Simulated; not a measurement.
# Ti2Pd6, r2SCAN: a self-consistent calculation at fixed positions

Program: an electronic-structure code (development build), plane waves with its own PAW datasets. The cell is strained, with displaced atoms. It was generated, and needn't be a real material.

## Input

Lengths are in Å, energies in eV and positions fractional. Keys for the starting density, mixing and convergence are left out.

```yaml
crystal:
  lattice:
    - [3.520434, -0.003176, -3.566464]
    - [-0.041941, 3.745296, -0.038765]
    - [3.841359, -0.080706, 3.887389]
  atoms:
    - { symbol: Ti, position: [0.007928, 0.00081, 0.002687] }
    - { symbol: Ti, position: [0.511001, 0.992637, 0.495275] }
    - { symbol: Pd, position: [0.251705, 0.501088, 0.76014] }
    - { symbol: Pd, position: [0.747375, 0.506869, 0.242084] }
    - { symbol: Pd, position: [0.01195, 0.988259, 0.494604] }
    - { symbol: Pd, position: [0.500002, 0.000519, 0.004902] }
    - { symbol: Pd, position: [0.240509, 0.507352, 0.250324] }
    - { symbol: Pd, position: [0.753884, 0.508348, 0.749738] }
kpoints:
  mp_grid: { grid: [4, 5, 4], shift: [0.0, 0.0, 0.5] }
magnetization:
  spin_polarized: false
scf:
  occupations: { method: cold, width: 0.0175 }
  lower_state_search: "off"
hamiltonian:
  pseudopotentials: { kind: paw }
  xc: r2scan
basis:
  ecutwfc: 500
```

## Result

- Free energy: -46926.0505 eV per cell, -5865.7563 eV per atom (its zero depends on the PAW datasets)
- Energy extrapolated to zero smearing: -46926.0505 eV per cell
- Valence electrons: 132
- k-points at the start of the run: 40
- Spin: not polarised

Electrons near each atom are the smooth valence density's integral over a sphere (radii in Å: Ti 1.40, Pd 1.40). The spheres may overlap, only waves up to 11 Å⁻¹ are summed, and the values aren't ionic charges.

| Atom | Electrons |
|---|---|
| Ti 1 | 11.35 |
| Ti 2 | 11.27 |
| Pd 3 | 17.87 |
| Pd 4 | 17.91 |
| Pd 5 | 17.87 |
| Pd 6 | 17.88 |
| Pd 7 | 17.93 |
| Pd 8 | 17.85 |

Long-wave Fourier components of the smooth valence density, as its integral over the cell times exp(-iG·r), in electrons:

| h k l | d, Å | Re | Im |
|---|---|---|---|
| 0 0 1 | 5.463 | 1.72 | -1.49 |
| 1 0 0 | 5.011 | 0.84 | -0.94 |
| 0 1 0 | 3.744 | -10.1 | 3.32 |
| 1 0 -1 | 3.716 | -10.0 | 0.14 |
| 1 0 1 | 3.670 | -10.0 | -0.51 |
| 0 1 -1 | 3.132 | -1.67 | -0.14 |
| 0 1 1 | 3.046 | -0.85 | -2.37 |
| 1 -1 0 | 3.002 | -0.24 | -1.30 |
| 1 1 0 | 2.997 | -1.17 | -0.18 |
| 0 0 2 | 2.731 | -8.07 | 0.55 |
| 1 1 -1 | 2.663 | -7.94 | -0.15 |
| 1 -1 1 | 2.649 | -7.83 | 1.47 |
| 1 -1 -1 | 2.612 | -7.63 | -0.26 |
| 1 1 1 | 2.593 | -7.72 | -0.44 |

This state isn't known to be the ground state.
